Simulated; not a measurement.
# Mg2In2, a composed functional: a self-consistent calculation at fixed positions

Program: an electronic-structure code (development build), plane waves with its own PAW datasets. The cell is strained, with displaced atoms. It was generated, and needn't be a real material.

## Input

Lengths are in Å, energies in eV and positions fractional. Keys for the starting density, mixing and convergence are left out.

```yaml
crystal:
  lattice:
    - [4.45853, -0.024677, 0.034713]
    - [-0.024677, 4.617666, -0.006124]
    - [0.033288, -0.005872, 4.447853]
  atoms:
    - { symbol: Mg, position: [0.978243, 0.504079, 0.470268] }
    - { symbol: Mg, position: [0.552896, 0.929355, 0.54431] }
    - { symbol: In, position: [0.980087, 0.009265, 0.993009] }
    - { symbol: In, position: [0.523128, 0.488223, 0.029222] }
kpoints:
  mp_grid: { grid: [4, 4, 4], shift: [0.5, 0.5, 0.5] }
magnetization:
  spin_polarized: false
scf:
  occupations: { method: fermi_dirac }
  lower_state_search: "off"
hamiltonian:
  pseudopotentials: { kind: paw }
  xc:
    exchange: { pbe: { weight: 1.0, kappa: 1.03, mu: 0.1363 } }
    correlation: pbesol
basis:
  ecutwfc: 420
```

## Result

- Free energy: -14905.5618 eV per cell, -3726.3904 eV per atom (its zero depends on the PAW datasets)
- Energy extrapolated to zero smearing: -14905.5314 eV per cell
- Valence electrons: 46
- k-points at the start of the run: 32
- Spin: not polarised

Electrons near each atom are the smooth valence density's integral over a sphere (radii in Å: Mg 1.40, In 1.40). The spheres may overlap, only waves up to 11 Å⁻¹ are summed, and the values aren't ionic charges.

| Atom | Electrons |
|---|---|
| Mg 1 | 8.91 |
| Mg 2 | 8.93 |
| In 3 | 11.50 |
| In 4 | 11.50 |

Long-wave Fourier components of the smooth valence density, as the integral over the cell of the density times exp(-iG·r), in electrons:

| h k l | d, Å | Re | Im |
|---|---|---|---|
| 0 1 0 | 4.617 | -0.81 | 2.49 |
| 1 0 0 | 4.458 | 0.41 | 6.52 |
| 0 0 1 | 4.447 | 3.60 | -0.64 |
| 1 -1 0 | 3.225 | 3.41 | 3.65 |
| 0 1 -1 | 3.207 | 1.89 | -9.24 |
| 0 1 1 | 3.199 | 0.05 | 0.73 |
| 1 1 0 | 3.190 | 1.49 | -1.65 |
| 1 0 1 | 3.173 | -0.63 | -2.60 |
| 1 0 -1 | 3.125 | -0.02 | 0.27 |
| 1 -1 1 | 2.627 | 22.0 | -4.59 |
| 1 1 1 | 2.603 | 25.6 | -0.08 |
| 1 -1 -1 | 2.595 | 25.3 | -2.64 |
| 1 1 -1 | 2.581 | 25.6 | 2.88 |
| 0 2 0 | 2.309 | 21.4 | 4.68 |

This state isn't known to be the ground state.
